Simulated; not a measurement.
# Ba4Sb4Tl2, HSE06: a self-consistent calculation at fixed positions

Program: an electronic-structure code (development build), plane waves with its own PAW datasets. The cell is a known structure type with other elements put in, then strained and with its atoms displaced. It was generated, and needn't be a real material.

## Input

Lengths are in Å, energies in eV and positions fractional. Keys for the starting density, mixing and convergence are left out.

```yaml
crystal:
  lattice:
    - [0.030186, -0.130922, 7.34015]
    - [7.05504, -3.677306, 3.768369]
    - [7.173579, 3.96957, -3.707071]
  atoms:
    - { symbol: Ba, position: [0.264219, 0.104488, 0.640462] }
    - { symbol: Ba, position: [0.693165, 0.950867, 0.327284] }
    - { symbol: Ba, position: [0.192178, 0.667032, 0.06048] }
    - { symbol: Ba, position: [0.788405, 0.321735, 0.937279] }
    - { symbol: Sb, position: [0.276424, 0.834626, 0.390823] }
    - { symbol: Sb, position: [0.692735, 0.196405, 0.580494] }
    - { symbol: Sb, position: [0.184624, 0.422387, 0.823265] }
    - { symbol: Sb, position: [0.765189, 0.591134, 0.165586] }
    - { symbol: Tl, position: [0.287303, 0.485615, 0.508406] }
    - { symbol: Tl, position: [0.7594, 0.504488, 0.504962] }
kpoints:
  mp_grid: { grid: [2, 2, 2], shift: [0, 0, 0] }
magnetization:
  spin_polarized: false
scf:
  occupations: { method: fermi_dirac }
hamiltonian:
  pseudopotentials: { kind: paw }
  xc: hse06
basis:
  ecutwfc: 420
```

## Result

The hybrid ran on the mesh above. Its free energy and density were then corrected to a 4×3×3 mesh, by adding the change that a PBE run showed between the two meshes.

- Free energy: -72674.9084 eV per cell, -7267.4908 eV per atom (its zero depends on the PAW datasets)
- Valence electrons: 126
- k-points at the start of the run: 8
- Spin: not polarised

Electrons near each atom are the smooth valence density's integral over a sphere (radii in Å: Ba 1.40, Sb 1.40, Tl 1.40). The spheres may overlap, only waves up to 11 Å⁻¹ are summed, and the values aren't ionic charges.

| Atom | Electrons |
|---|---|
| Ba 1 | 7.35 |
| Ba 2 | 7.32 |
| Ba 3 | 7.33 |
| Ba 4 | 7.34 |
| Sb 5 | 13.17 |
| Sb 6 | 13.28 |
| Sb 7 | 13.16 |
| Sb 8 | 13.11 |
| Tl 9 | 11.50 |
| Tl 10 | 11.46 |

Long-wave Fourier components of the smooth valence density, as its integral over the cell times exp(-iG·r), in electrons:

| h k l | d, Å | Re | Im |
|---|---|---|---|
| 0 1 1 | 7.110 | 24.9 | -0.24 |
| 0 0 1 | 6.753 | -26.1 | -1.39 |
| 1 1 0 | 6.545 | 3.15 | -0.86 |
| 0 1 0 | 6.531 | -27.9 | -3.37 |
| 1 0 -1 | 6.495 | 1.60 | -2.22 |
| 1 1 -1 | 5.344 | 1.55 | 2.19 |
| 1 0 0 | 5.155 | -0.95 | 0.38 |
| 1 0 -2 | 4.318 | -24.7 | -0.25 |
| 1 1 1 | 4.244 | -23.8 | -3.46 |
| 1 2 0 | 4.228 | 22.5 | 0.32 |
| 1 -1 -1 | 4.107 | 19.0 | 3.74 |
| 0 1 2 | 4.083 | -18.2 | 0.11 |
| 1 2 1 | 3.999 | 3.90 | -0.27 |
| 1 -1 -2 | 3.964 | 4.37 | 2.29 |

This state isn't known to be the ground state.
